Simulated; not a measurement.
# P2Ag2K4, r2SCAN: a self-consistent calculation at fixed positions

Program: an electronic-structure code (development build), plane waves with its own PAW datasets. The cell is strained, with displaced atoms. It was generated, and needn't be a real material.

## Input

Lengths are in Å, energies in eV and positions fractional. Keys for the starting density, mixing and convergence are left out.

```yaml
crystal:
  lattice:
    - [4.746908, 4.047159, -0.025202]
    - [4.72784, -4.02284, -0.018803]
    - [0.026745, 0.00496, -6.068803]
  atoms:
    - { symbol: P, position: [0.252257, 0.749698, 0.75033] }
    - { symbol: P, position: [0.747926, 0.247961, 0.248372] }
    - { symbol: Ag, position: [0.499829, 0.499742, 0.996646] }
    - { symbol: Ag, position: [0.498892, 0.497168, 0.500769] }
    - { symbol: K, position: [0.691555, 0.969981, 0.749481] }
    - { symbol: K, position: [0.307223, 0.028988, 0.247247] }
    - { symbol: K, position: [0.966184, 0.69095, 0.250841] }
    - { symbol: K, position: [0.031992, 0.305915, 0.74561] }
kpoints:
  mp_grid: { grid: [3, 3, 3], shift: [0.5, 0.0, 0.0] }
magnetization:
  spin_polarized: false
scf:
  occupations: { method: fermi_dirac, width: 0.0111 }
  lower_state_search: "off"
hamiltonian:
  pseudopotentials: { kind: paw }
  xc: r2scan
basis:
  ecutwfc: 500
```

## Result

- Free energy: -22899.5541 eV per cell, -2862.4443 eV per atom (its zero depends on the PAW datasets)
- Energy extrapolated to zero smearing: -22899.5541 eV per cell
- Valence electrons: 84
- k-points at the start of the run: 14
- Spin: not polarised

Electrons near each atom are the smooth valence density's integral over a sphere (radii in Å: P 1.39, Ag 1.40, K 1.40). The spheres may overlap, only waves up to 11 Å⁻¹ are summed, and the values aren't ionic charges.

| Atom | Electrons |
|---|---|
| P 1 | 4.40 |
| P 2 | 4.39 |
| Ag 3 | 18.09 |
| Ag 4 | 18.09 |
| K 5 | 7.84 |
| K 6 | 7.84 |
| K 7 | 7.84 |
| K 8 | 7.84 |

Long-wave Fourier components of the smooth valence density, as the integral over the cell of the density times exp(-iG·r), in electrons:

| h k l | d, Å | Re | Im |
|---|---|---|---|
| 1 0 0 | 6.158 | -25.0 | -0.07 |
| 0 1 0 | 6.129 | -24.7 | -0.34 |
| 0 0 1 | 6.069 | -0.09 | 0.44 |
| 1 1 0 | 4.737 | 24.7 | 0.32 |
| 1 0 1 | 4.338 | -3.10 | -0.42 |
| 0 1 1 | 4.322 | 3.32 | 0.00 |
| 1 0 -1 | 4.307 | 2.65 | 0.46 |
| 0 1 -1 | 4.302 | -3.00 | 0.67 |
| 1 -1 0 | 4.035 | 19.6 | -0.12 |
| 1 1 1 | 3.751 | 0.07 | 0.15 |
| 1 1 -1 | 3.718 | 0.12 | -0.77 |
| 1 -1 1 | 3.362 | -21.8 | 0.30 |
| 1 -1 -1 | 3.358 | 21.7 | -0.48 |
| 2 0 0 | 3.079 | 23.8 | 0.26 |

This state isn't known to be the ground state.
